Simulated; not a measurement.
# NH3, revPBE: a self-consistent calculation at fixed positions

Program: an electronic-structure code (development build), plane waves with its own PAW datasets. The system is an isolated atom, molecule or cluster in a periodic box.

## Input

Lengths are in Å, energies in eV and positions fractional. Keys for the starting density, mixing and convergence are left out.

```yaml
crystal:
  lattice:
    - [9.652639, 0.0, 0.0]
    - [0.0, 8.854985, 0.0]
    - [0.0, 0.0, 9.541247]
  atoms:
    - { symbol: "N", position: [0.517655188, 0.45868652, 0.469160727] }
    - { symbol: H, position: [0.420782574, 0.481086898, 0.437671044] }
    - { symbol: H, position: [0.579217426, 0.54131348, 0.425695105] }
    - { symbol: H, position: [0.520478897, 0.474028065, 0.574304895] }
kpoints:
  mp_grid: { grid: [1, 1, 1], shift: [0.0, 0.0, 0.0] }
magnetization:
  spin_polarized: false
scf:
  occupations: { method: gaussian, width: 0.0306 }
  lower_state_search: "off"
hamiltonian:
  pseudopotentials: { kind: paw }
  xc: revpbe
basis:
  ecutwfc: 420
```

## Result

- Free energy: -434.1743 eV per cell, -108.5436 eV per atom (its zero depends on the PAW datasets)
- Energy extrapolated to zero smearing: -434.1743 eV per cell
- Valence electrons: 8
- k-points at the start of the run: 1
- Spin: not polarised

Electrons near each atom are the smooth valence density's integral over a sphere (radii in Å: N 1.02, H 0.66). The spheres may overlap, only waves up to 11 Å⁻¹ are summed, and the values aren't ionic charges.

| Atom | Electrons |
|---|---|
| N 1 | 5.45 |
| H 2 | 1.00 |
| H 3 | 0.94 |
| H 4 | 0.98 |

Long-wave Fourier components of the smooth valence density, as its integral over the cell times exp(-iG·r), in electrons:

| h k l | d, Å | Re | Im |
|---|---|---|---|
| 1 0 0 | 9.653 | -7.44 | 0.70 |
| 0 0 1 | 9.541 | -7.33 | -1.33 |
| 0 1 0 | 8.855 | -7.31 | -1.41 |
| 1 0 1 | 6.786 | 6.94 | 0.56 |
| 1 0 -1 | 6.786 | 6.73 | -1.84 |
| 1 1 0 | 6.525 | 6.88 | 0.71 |
| 1 -1 0 | 6.525 | 6.73 | -1.97 |
| 0 1 1 | 6.490 | 6.52 | 2.52 |
| 0 1 -1 | 6.490 | 6.90 | 0.11 |
| 1 1 1 | 5.386 | -6.24 | -1.75 |
| 1 1 -1 | 5.386 | -6.42 | 0.39 |
| 1 -1 1 | 5.386 | -6.45 | 0.71 |
| 1 -1 -1 | 5.386 | -5.92 | 2.93 |
| 2 0 0 | 4.826 | 6.00 | -1.22 |

This state isn't known to be the ground state.
